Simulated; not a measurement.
# Sn2, PBE: a self-consistent calculation at fixed positions

Program: an electronic-structure code (development build), plane waves with its own PAW datasets. The cell is a known structure type with other elements put in, at an estimated volume. It was generated, and needn't be a real material.

## Input

Lengths are in Å, energies in eV and positions fractional. Keys for the starting density, mixing and convergence are left out.

```yaml
crystal:
  lattice:
    - [4.128984, 0.0, 0.0]
    - [-2.064492, 3.57581, 0.0]
    - [0.0, -2.38387, 3.591315]
  atoms:
    - { symbol: Sn, position: [0.23362, 0.46724, 0.70086] }
    - { symbol: Sn, position: [0.76638, 0.53276, 0.29914] }
kpoints:
  mp_grid: { grid: [5, 6, 5], shift: [0.5, 0.0, 0.5] }
magnetization:
  spin_polarized: false
scf:
  occupations: { method: fermi_dirac }
  lower_state_search: "off"
hamiltonian:
  pseudopotentials: { kind: paw }
  xc: pbe
basis:
  ecutwfc: 420
```

## Result

- Free energy: -12047.9493 eV per cell, -6023.9746 eV per atom (its zero depends on the PAW datasets)
- Energy extrapolated to zero smearing: -12047.9330 eV per cell
- Valence electrons: 28
- k-points at the start of the run: 76
- Spin: not polarised

Electrons near each atom are the smooth valence density's integral over a sphere (radii in Å: Sn 1.40). The spheres may overlap, only waves up to 11 Å⁻¹ are summed, and the values aren't ionic charges.

| Atom | Electrons |
|---|---|
| Sn 1 | 12.32 |
| Sn 2 | 12.32 |

Long-wave Fourier components of the smooth valence density, as its integral over the cell times exp(-iG·r), in electrons:

| h k l | d, Å | Re | Im |
|---|---|---|---|
| 0 0 1 | 3.591 | -5.69 | 0.00 |
| 0 1 -1 | 3.394 | 1.85 | 0.00 |
| 1 0 0 | 3.394 | 1.85 | 0.00 |
| 1 -1 0 | 3.394 | 1.85 | 0.00 |
| 0 1 0 | 2.979 | -15.8 | 0.00 |
| 1 0 -1 | 2.979 | -15.8 | 0.00 |
| 1 -1 1 | 2.979 | -15.8 | 0.00 |
| 0 1 -2 | 2.151 | 10.5 | 0.00 |
| 1 0 1 | 2.151 | 10.5 | 0.00 |
| 1 -1 -1 | 2.151 | 10.5 | 0.00 |
| 1 1 -1 | 2.064 | 10.8 | 0.00 |
| 1 -2 1 | 2.064 | 10.8 | 0.00 |
| 2 -1 0 | 2.064 | 10.8 | 0.00 |
| 1 0 -2 | 1.846 | 4.62 | 0.00 |

This state isn't known to be the ground state.
